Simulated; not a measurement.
# Cl4C4, PBE: a self-consistent calculation at fixed positions

Program: an electronic-structure code (development build), plane waves with its own PAW datasets. The cell is a known structure type with other elements put in, at an estimated volume. It was generated, and needn't be a real material.

## Input

Lengths are in Å, energies in eV and positions fractional. Keys for the starting density, mixing and convergence are left out.

```yaml
crystal:
  lattice:
    - [-11.659307, 0.0, 0.0]
    - [0.0, -2.794455, 2.199846]
    - [0.0, 2.794455, 2.199846]
  atoms:
    - { symbol: Cl, position: [0.83361, 0.9389, 0.0611] }
    - { symbol: Cl, position: [0.16639, 0.0611, 0.9389] }
    - { symbol: Cl, position: [0.66639, 0.4389, 0.5611] }
    - { symbol: Cl, position: [0.33361, 0.5611, 0.4389] }
    - { symbol: C, position: [0.94816, 0.1849, 0.4403] }
    - { symbol: C, position: [0.05184, 0.4403, 0.1849] }
    - { symbol: C, position: [0.55184, 0.6849, 0.9403] }
    - { symbol: C, position: [0.44816, 0.9403, 0.6849] }
kpoints:
  mp_grid: { grid: [2, 5, 5], shift: [0.0, 0.0, 0.0] }
magnetization:
  spin_polarized: false
scf:
  occupations: { method: fermi_dirac }
  lower_state_search: "off"
hamiltonian:
  pseudopotentials: { kind: paw }
  xc: pbe
total_charge: 1
basis:
  ecutwfc: 420
```

## Result

- Free energy: -5308.3339 eV per cell, -663.5417 eV per atom (its zero depends on the PAW datasets)
- Energy extrapolated to zero smearing: -5308.2548 eV per cell
- Valence electrons: 43
- k-points at the start of the run: 18
- Spin: not polarised

Electrons near each atom are the smooth valence density's integral over a sphere (radii in Å: Cl 1.28, C 1.06). The spheres may overlap, only waves up to 11 Å⁻¹ are summed, and the values aren't ionic charges.

| Atom | Electrons |
|---|---|
| Cl 1 | 6.04 |
| Cl 2 | 6.04 |
| Cl 3 | 6.04 |
| Cl 4 | 6.04 |
| C 5 | 3.12 |
| C 6 | 3.12 |
| C 7 | 3.12 |
| C 8 | 3.12 |

Long-wave Fourier components of the smooth valence density, as its integral over the cell times exp(-iG·r), in electrons:

| h k l | d, Å | Re | Im |
|---|---|---|---|
| 2 0 0 | 5.830 | -0.82 | 0.00 |
| 1 0 1 | 3.314 | 4.91 | -5.57 |
| 1 0 -1 | 3.314 | 4.91 | 5.57 |
| 1 1 0 | 3.314 | 4.91 | -5.57 |
| 1 -1 0 | 3.314 | 4.91 | 5.57 |
| 2 0 1 | 2.974 | 2.83 | -3.31 |
| 2 0 -1 | 2.974 | -2.83 | -3.31 |
| 2 1 0 | 2.974 | -2.83 | 3.31 |
| 2 -1 0 | 2.974 | 2.83 | 3.31 |
| 4 0 0 | 2.915 | -4.45 | 0.00 |
| 0 1 -1 | 2.795 | 8.02 | 0.00 |
| 1 1 -1 | 2.717 | -9.19 | 0.00 |
| 1 -1 1 | 2.717 | 9.19 | 0.00 |
| 3 0 1 | 2.583 | -11.0 | -2.43 |

This state isn't known to be the ground state.
